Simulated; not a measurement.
# TeK2, r2SCAN: a self-consistent calculation at fixed positions

Program: an electronic-structure code (development build), plane waves with its own PAW datasets. The cell is a known structure type with other elements put in, then strained and with its atoms displaced. It was generated, and needn't be a real material.

## Input

Lengths are in Å, energies in eV and positions fractional. Keys for the starting density, mixing and convergence are left out.

```yaml
crystal:
  lattice:
    - [-0.071461, 3.970756, 3.865312]
    - [4.111385, -0.170802, 3.964653]
    - [3.9693, 3.928012, -0.028717]
  atoms:
    - { symbol: Te, position: [5.0e-06, 0.082629, 0.017717] }
    - { symbol: K, position: [0.242735, 0.337263, 0.166101] }
    - { symbol: K, position: [0.718801, 0.840907, 0.750195] }
kpoints:
  mp_grid: { grid: [4, 4, 4], shift: [0.0, 0.0, 0.5] }
magnetization:
  spin_polarized: false
scf:
  occupations: { method: fermi_dirac }
  lower_state_search: "off"
hamiltonian:
  pseudopotentials: { kind: paw }
  xc: r2scan
basis:
  ecutwfc: 500
```

## Result

- Free energy: -10083.0419 eV per cell, -3361.0140 eV per atom (its zero depends on the PAW datasets)
- Energy extrapolated to zero smearing: -10083.0419 eV per cell
- Valence electrons: 34
- k-points at the start of the run: 32
- Spin: not polarised

Electrons near each atom are the smooth valence density's integral over a sphere (radii in Å: Te 1.40, K 1.40). The spheres may overlap, only waves up to 11 Å⁻¹ are summed, and the values aren't ionic charges.

| Atom | Electrons |
|---|---|
| Te 1 | 14.22 |
| K 2 | 7.88 |
| K 3 | 7.84 |

Long-wave Fourier components of the smooth valence density, as the integral over the cell of the density times exp(-iG·r), in electrons:

| h k l | d, Å | Re | Im |
|---|---|---|---|
| 0 1 0 | 4.790 | 11.4 | -6.53 |
| 1 0 0 | 4.632 | 11.8 | -0.12 |
| 0 0 1 | 4.574 | 16.0 | -0.53 |
| 1 1 1 | 4.529 | 7.63 | -7.02 |
| 0 1 1 | 4.071 | -1.95 | -3.45 |
| 1 0 1 | 4.029 | 0.35 | -5.87 |
| 1 1 0 | 3.927 | -1.04 | -0.53 |
| 1 -1 0 | 2.942 | 15.7 | 10.8 |
| 0 1 -1 | 2.858 | 14.6 | -10.4 |
| 1 2 1 | 2.850 | 10.6 | -14.5 |
| 1 0 -1 | 2.804 | 17.6 | -0.30 |
| 1 1 2 | 2.792 | 14.8 | -5.17 |
| 2 1 1 | 2.769 | 16.2 | -5.63 |
| 0 2 1 | 2.500 | 1.60 | -5.28 |

This state isn't known to be the ground state.
